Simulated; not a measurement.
# CrI4, revPBE: a self-consistent calculation at fixed positions

Program: an electronic-structure code (development build), plane waves with its own PAW datasets. The system is an isolated atom, molecule or cluster in a periodic box.

## Input

Lengths are in Å, energies in eV and positions fractional. Keys for the starting density, mixing and convergence are left out.

```yaml
crystal:
  lattice:
    - [10.651944, 0.0, 0.0]
    - [0.0, 11.024253, 0.0]
    - [0.0, 0.0, 11.064361]
  atoms:
    - { symbol: Cr, position: [0.508314437, 0.490486874, 0.491623563], spin: 3 }
    - { symbol: I, position: [0.64880554, 0.385222048, 0.338103919] }
    - { symbol: I, position: [0.39259577, 0.660665995, 0.385185265] }
    - { symbol: I, position: [0.641557556, 0.574484393, 0.661896081] }
    - { symbol: I, position: [0.35119446, 0.339334005, 0.575314377] }
kpoints:
  mp_grid: { grid: [1, 1, 1], shift: [0.0, 0.0, 0.0] }
magnetization:
  spin_polarized: true
scf:
  occupations: { method: gaussian, width: 0.1792 }
hamiltonian:
  pseudopotentials: { kind: paw }
  xc: revpbe
basis:
  ecutwfc: 420
```

## Result

- Free energy: -33460.3302 eV per cell, -6692.0660 eV per atom (its zero depends on the PAW datasets)
- Energy extrapolated to zero smearing: -33460.3301 eV per cell
- Valence electrons: 82
- k-points at the start of the run: 1
- Spin: collinear
- Total spin moment of the cell: about 2.0 μB

Electrons near each atom are the smooth valence density's integral over a sphere (radii in Å: Cr 1.40, I 1.40). The spheres may overlap, only waves up to 11 Å⁻¹ are summed, and the values aren't ionic charges. The spin moments are the program's own, from other spheres that don't overlap.

| Atom | Electrons | Spin moment, μB |
|---|---|---|
| Cr 1 | 13.20 | 2.13 |
| I 2 | 15.07 | -0.05 |
| I 3 | 15.07 | -0.05 |
| I 4 | 15.07 | -0.05 |
| I 5 | 15.07 | -0.05 |

Long-wave Fourier components of the smooth valence density, as its integral over the cell times exp(-iG·r), in electrons:

| h k l | d, Å | Re | Im |
|---|---|---|---|
| 0 0 1 | 11.064 | -57.2 | -4.03 |
| 0 1 0 | 11.024 | -57.4 | -4.20 |
| 1 0 0 | 10.652 | -55.4 | 3.16 |
| 0 1 1 | 7.809 | 39.8 | 4.82 |
| 0 1 -1 | 7.809 | 39.9 | 3.78 |
| 1 0 1 | 7.674 | 39.8 | 8.75 |
| 1 0 -1 | 7.674 | 40.4 | 0.77 |
| 1 1 0 | 7.660 | 40.3 | -8.93 |
| 1 -1 0 | 7.660 | 39.3 | -8.94 |
| 1 1 1 | 6.298 | -27.2 | -21.4 |
| 1 1 -1 | 6.298 | -27.5 | 22.5 |
| 1 -1 1 | 6.298 | -27.9 | 21.9 |
| 1 -1 -1 | 6.298 | -33.4 | -17.4 |
| 0 0 2 | 5.532 | 9.48 | 3.85 |

This state isn't known to be the ground state.
